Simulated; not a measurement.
# Sn2Y2Pd2, HSE06: a self-consistent calculation at fixed positions

Program: an electronic-structure code (development build), plane waves with its own PAW datasets. The cell is a known structure type with other elements put in, then strained and with its atoms displaced. It was generated, and needn't be a real material.

## Input

Lengths are in Å, energies in eV and positions fractional. Keys for the starting density, mixing and convergence are left out.

```yaml
crystal:
  lattice:
    - [2.397104, 4.080657, -0.013082]
    - [-2.307819, 4.029108, -0.014422]
    - [0.002131, -0.025255, 7.356]
  atoms:
    - { symbol: Sn, position: [0.663949, 0.646694, 0.489637] }
    - { symbol: Sn, position: [0.378011, 0.289488, 0.973132] }
    - { symbol: "Y", position: [0.010847, 0.950841, 0.233923] }
    - { symbol: "Y", position: [0.973467, 0.958622, 0.733443] }
    - { symbol: Pd, position: [0.667232, 0.640343, 0.077266], spin: 1.0 }
    - { symbol: Pd, position: [0.320769, 0.360764, 0.550945], spin: 1.0 }
kpoints:
  mp_grid: { grid: [3, 3, 1], shift: [0, 0, 0] }
magnetization:
  spin_polarized: true
scf:
  occupations: { method: fermi_dirac }
hamiltonian:
  pseudopotentials: { kind: paw }
  xc: hse06
basis:
  ecutwfc: 420
```

## Result

The hybrid ran on the mesh above. Its free energy and density were then corrected to a 5×5×3 mesh, by adding the change that a PBE run showed between the two meshes.

- Free energy: -33715.2485 eV per cell, -5619.2081 eV per atom (its zero depends on the PAW datasets)
- Valence electrons: 86
- k-points at the start of the run: 5
- Spin: collinear, with every site's spin moment under 0.01 μB

Electrons near each atom are the smooth valence density's integral over a sphere (radii in Å: Sn 1.40, Y 1.40, Pd 1.40). The spheres may overlap, only waves up to 11 Å⁻¹ are summed, and the values aren't ionic charges.

| Atom | Electrons |
|---|---|
| Sn 1 | 12.38 |
| Sn 2 | 12.34 |
| Y 3 | 8.77 |
| Y 4 | 8.81 |
| Pd 5 | 17.38 |
| Pd 6 | 17.41 |

Long-wave Fourier components of the smooth valence density, as its integral over the cell times exp(-iG·r), in electrons:

| h k l | d, Å | Re | Im |
|---|---|---|---|
| 0 0 1 | 7.356 | -1.25 | -1.24 |
| 1 0 0 | 4.108 | -12.0 | 1.88 |
| 1 1 0 | 4.054 | -6.69 | 3.59 |
| 0 1 0 | 4.031 | -13.4 | 2.23 |
| 0 0 2 | 3.678 | 24.3 | -17.4 |
| 1 0 -1 | 3.591 | -11.6 | 6.52 |
| 1 0 1 | 3.582 | 7.01 | 7.31 |
| 1 1 -1 | 3.561 | 12.6 | -5.31 |
| 0 1 -1 | 3.541 | -6.25 | 0.95 |
| 1 1 1 | 3.540 | -12.5 | -6.23 |
| 0 1 1 | 3.529 | 14.1 | 3.55 |
| 1 0 -2 | 2.744 | -27.6 | -4.49 |
| 1 0 2 | 2.736 | -21.7 | 1.48 |
| 1 1 -2 | 2.733 | -17.4 | -3.93 |

This state isn't known to be the ground state.
